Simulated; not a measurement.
# I6Cs2Al, a composed functional: a self-consistent calculation at fixed positions

Program: an electronic-structure code (development build), plane waves with its own PAW datasets. The cell is a known structure type with other elements put in, then strained and with its atoms displaced. It was generated, and needn't be a real material.

## Input

Lengths are in Å, energies in eV and positions fractional. Keys for the starting density, mixing and convergence are left out.

```yaml
crystal:
  lattice:
    - [0.021157, 5.842446, 5.791247]
    - [5.897043, -0.016528, 5.828932]
    - [5.874053, 5.857142, 0.006462]
  atoms:
    - { symbol: I, position: [0.75757, 0.240539, 0.244208] }
    - { symbol: I, position: [0.257739, 0.74304, 0.235232] }
    - { symbol: I, position: [0.24658, 0.766544, 0.736721] }
    - { symbol: I, position: [0.759716, 0.246128, 0.745925] }
    - { symbol: I, position: [0.230554, 0.258574, 0.74362] }
    - { symbol: I, position: [0.7425, 0.770325, 0.2458] }
    - { symbol: Cs, position: [0.259056, 0.270713, 0.22379] }
    - { symbol: Cs, position: [0.755241, 0.749914, 0.743731] }
    - { symbol: Al, position: [0.006242, 0.018307, 0.99023] }
kpoints:
  mp_grid: { grid: [3, 3, 3], shift: [0.0, 0.5, 0.0] }
magnetization:
  spin_polarized: false
scf:
  occupations: { method: fermi_dirac, width: 0.0435 }
  lower_state_search: "off"
hamiltonian:
  pseudopotentials: { kind: paw }
  xc: { exchange: rpbe, correlation: none }
basis:
  ecutwfc: 420
```

## Result

- Free energy: -56399.0000 eV per cell, -6266.5556 eV per atom (its zero depends on the PAW datasets)
- Energy extrapolated to zero smearing: -56398.9726 eV per cell
- Valence electrons: 123
- k-points at the start of the run: 14
- Spin: not polarised

Electrons near each atom are the smooth valence density's integral over a sphere (radii in Å: I 1.40, Cs 1.40, Al 1.40). The spheres may overlap, only waves up to 11 Å⁻¹ are summed, and the values aren't ionic charges.

| Atom | Electrons |
|---|---|
| I 1 | 15.09 |
| I 2 | 15.07 |
| I 3 | 15.06 |
| I 4 | 15.07 |
| I 5 | 15.10 |
| I 6 | 15.05 |
| Cs 7 | 6.67 |
| Cs 8 | 6.67 |
| Al 9 | 1.72 |

Long-wave Fourier components of the smooth valence density, as its integral over the cell times exp(-iG·r), in electrons:

| h k l | d, Å | Re | Im |
|---|---|---|---|
| 0 1 0 | 6.781 | 4.42 | -0.33 |
| 1 1 1 | 6.755 | 6.90 | -0.02 |
| 0 0 1 | 6.745 | 2.99 | 0.22 |
| 1 0 0 | 6.722 | 4.23 | 0.02 |
| 0 1 1 | 5.875 | 18.0 | -0.64 |
| 1 0 1 | 5.858 | 17.9 | 3.97 |
| 1 1 0 | 5.807 | 18.3 | -0.34 |
| 1 -1 0 | 4.149 | -14.9 | 6.72 |
| 1 1 2 | 4.148 | -14.6 | -2.23 |
| 1 2 1 | 4.146 | -14.5 | 2.42 |
| 0 1 -1 | 4.135 | -14.9 | -0.08 |
| 1 0 -1 | 4.114 | -14.9 | -3.83 |
| 2 1 1 | 4.113 | -14.4 | -2.76 |
| 0 2 1 | 3.547 | -1.33 | -0.62 |

This state isn't known to be the ground state.
